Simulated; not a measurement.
# Ba4Mg8, PBE: a self-consistent calculation at fixed positions

Program: an electronic-structure code (development build), plane waves with its own PAW datasets. The cell matches entry 4311321 of the Crystallography Open Database, at 1.014 times its volume per atom.

## Input

Lengths are in Å, energies in eV and positions fractional. Keys for the starting density, mixing and convergence are left out.

```yaml
crystal:
  lattice:
    - [3.350424, 5.803102, 0.0]
    - [-3.350424, 5.803102, 0.0]
    - [0.0, 0.0, 10.651193]
  atoms:
    - { symbol: Ba, position: [0.3333, 0.3334, 0.0572] }
    - { symbol: Ba, position: [0.6666, 0.6667, 0.5572] }
    - { symbol: Ba, position: [0.3333, 0.3334, 0.4428] }
    - { symbol: Ba, position: [0.6667, 0.6667, 0.9428] }
    - { symbol: Mg, position: [0.0, 0.0, 0.0] }
    - { symbol: Mg, position: [0.0, 0.0, 0.5] }
    - { symbol: Mg, position: [0.8376, 0.8376, 0.25] }
    - { symbol: Mg, position: [0.1624, 0.6752, 0.75] }
    - { symbol: Mg, position: [0.3248, 0.8376, 0.25] }
    - { symbol: Mg, position: [0.1624, 0.1624, 0.75] }
    - { symbol: Mg, position: [0.8376, 0.3248, 0.25] }
    - { symbol: Mg, position: [0.6752, 0.1624, 0.75] }
kpoints:
  mp_grid: { grid: [3, 3, 2], shift: [0.0, 0.0, 0.5] }
magnetization:
  spin_polarized: false
scf:
  occupations: { method: fermi_dirac }
  lower_state_search: "off"
hamiltonian:
  pseudopotentials: { kind: paw }
  xc: pbe
basis:
  ecutwfc: 420
```

## Result

- Free energy: -39190.0516 eV per cell, -3265.8376 eV per atom (its zero depends on the PAW datasets)
- Energy extrapolated to zero smearing: -39189.9006 eV per cell
- Valence electrons: 120
- k-points at the start of the run: 6
- Spin: not polarised

Electrons near each atom are the smooth valence density's integral over a sphere (radii in Å: Ba 1.40, Mg 1.40). The spheres may overlap, only waves up to 11 Å⁻¹ are summed, and the values aren't ionic charges.

| Atom | Electrons |
|---|---|
| Ba 1 | 7.35 |
| Ba 2 | 7.35 |
| Ba 3 | 7.35 |
| Ba 4 | 7.35 |
| Mg 5 | 8.82 |
| Mg 6 | 8.82 |
| Mg 7 | 8.80 |
| Mg 8 | 8.80 |
| Mg 9 | 8.80 |
| Mg 10 | 8.80 |
| Mg 11 | 8.80 |
| Mg 12 | 8.80 |

Long-wave Fourier components of the smooth valence density, as its integral over the cell times exp(-iG·r), in electrons:

| h k l | d, Å | Re | Im |
|---|---|---|---|
| 0 1 0 | 5.803 | 14.1 | 0.00 |
| 1 1 0 | 5.803 | 14.1 | 0.00 |
| 1 0 0 | 5.803 | 14.1 | 0.00 |
| 0 0 2 | 5.326 | -14.5 | 0.00 |
| 0 1 1 | 5.096 | 6.05 | 0.00 |
| 0 1 -1 | 5.096 | -6.05 | 0.00 |
| 1 1 1 | 5.096 | -6.05 | 0.00 |
| 1 1 -1 | 5.096 | 6.04 | 0.00 |
| 1 0 1 | 5.096 | 6.05 | 0.00 |
| 1 0 -1 | 5.096 | -6.04 | 0.00 |
| 0 1 2 | 3.924 | -1.07 | 0.00 |
| 0 1 -2 | 3.924 | -1.07 | 0.00 |
| 1 0 2 | 3.924 | -1.07 | 0.00 |
| 1 0 -2 | 3.924 | -1.07 | 0.00 |

This state isn't known to be the ground state.
